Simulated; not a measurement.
# Au4Tm2In2, PBE: a self-consistent calculation at fixed positions

Program: an electronic-structure code (development build), plane waves with its own PAW datasets. The cell is a slab in vacuum. It was generated, and needn't be a real material.

## Input

Lengths are in Å, energies in eV and positions fractional. Keys for the starting density, mixing and convergence are left out.

```yaml
crystal:
  lattice:
    - [4.946967, 0.0, 0.0]
    - [0.140712, 4.911865, 0.0]
    - [0.0, 0.0, 14.47215]
  atoms:
    - { symbol: Au, position: [0.136404, 0.345878, 0.180879] }
    - { symbol: Au, position: [0.634468, 0.787427, 0.426443] }
    - { symbol: Au, position: [0.640131, 0.839365, 0.182029] }
    - { symbol: Au, position: [0.122201, 0.263419, 0.423609] }
    - { symbol: Tm, position: [0.636589, 0.35923, 0.057142] }
    - { symbol: Tm, position: [0.12808, 0.81922, 0.298612] }
    - { symbol: In, position: [0.118059, 0.848112, 0.06524] }
    - { symbol: In, position: [0.634298, 0.3001, 0.301691] }
kpoints:
  mp_grid: { grid: [4, 4, 1], shift: [0.5, 0.0, 0.0] }
magnetization:
  spin_polarized: false
scf:
  occupations: { method: fermi_dirac }
  lower_state_search: "off"
hamiltonian:
  pseudopotentials: { kind: paw }
  xc: pbe
basis:
  ecutwfc: 420
```

## Result

- Free energy: -89618.0172 eV per cell, -11202.2522 eV per atom (its zero depends on the PAW datasets)
- Energy extrapolated to zero smearing: -89617.6009 eV per cell
- Valence electrons: 148
- k-points at the start of the run: 8
- Spin: not polarised

Electrons near each atom are the smooth valence density's integral over a sphere (radii in Å: Au 1.40, Tm 1.40, In 1.40). The spheres may overlap, only waves up to 11 Å⁻¹ are summed, and the values aren't ionic charges.

| Atom | Electrons |
|---|---|
| Au 1 | 17.88 |
| Au 2 | 17.70 |
| Au 3 | 17.89 |
| Au 4 | 17.71 |
| Tm 5 | 20.82 |
| Tm 6 | 20.91 |
| In 7 | 11.43 |
| In 8 | 11.39 |

Long-wave Fourier components of the smooth valence density, as the integral over the cell of the density times exp(-iG·r), in electrons:

| h k l | d, Å | Re | Im |
|---|---|---|---|
| 0 0 1 | 14.472 | 4.17 | -97.0 |
| 0 0 2 | 7.236 | -4.95 | -1.67 |
| 1 0 0 | 4.945 | 2.80 | 2.40 |
| 0 1 0 | 4.912 | 0.57 | 1.30 |
| 0 0 3 | 4.824 | 1.40 | -31.6 |
| 1 0 1 | 4.679 | -10.2 | 2.49 |
| 1 0 -1 | 4.679 | -3.96 | 13.7 |
| 0 1 1 | 4.651 | -4.24 | -11.3 |
| 0 1 -1 | 4.651 | -15.1 | -4.72 |
| 1 0 2 | 4.083 | -1.98 | 18.5 |
| 1 0 -2 | 4.083 | -16.9 | 4.74 |
| 0 1 2 | 4.064 | -14.4 | -3.35 |
| 0 1 -2 | 4.064 | -0.20 | -20.4 |
| 0 0 4 | 3.618 | -2.64 | 1.63 |

This state isn't known to be the ground state. Spin polarisation was switched off, and a magnetic state may lie much lower.
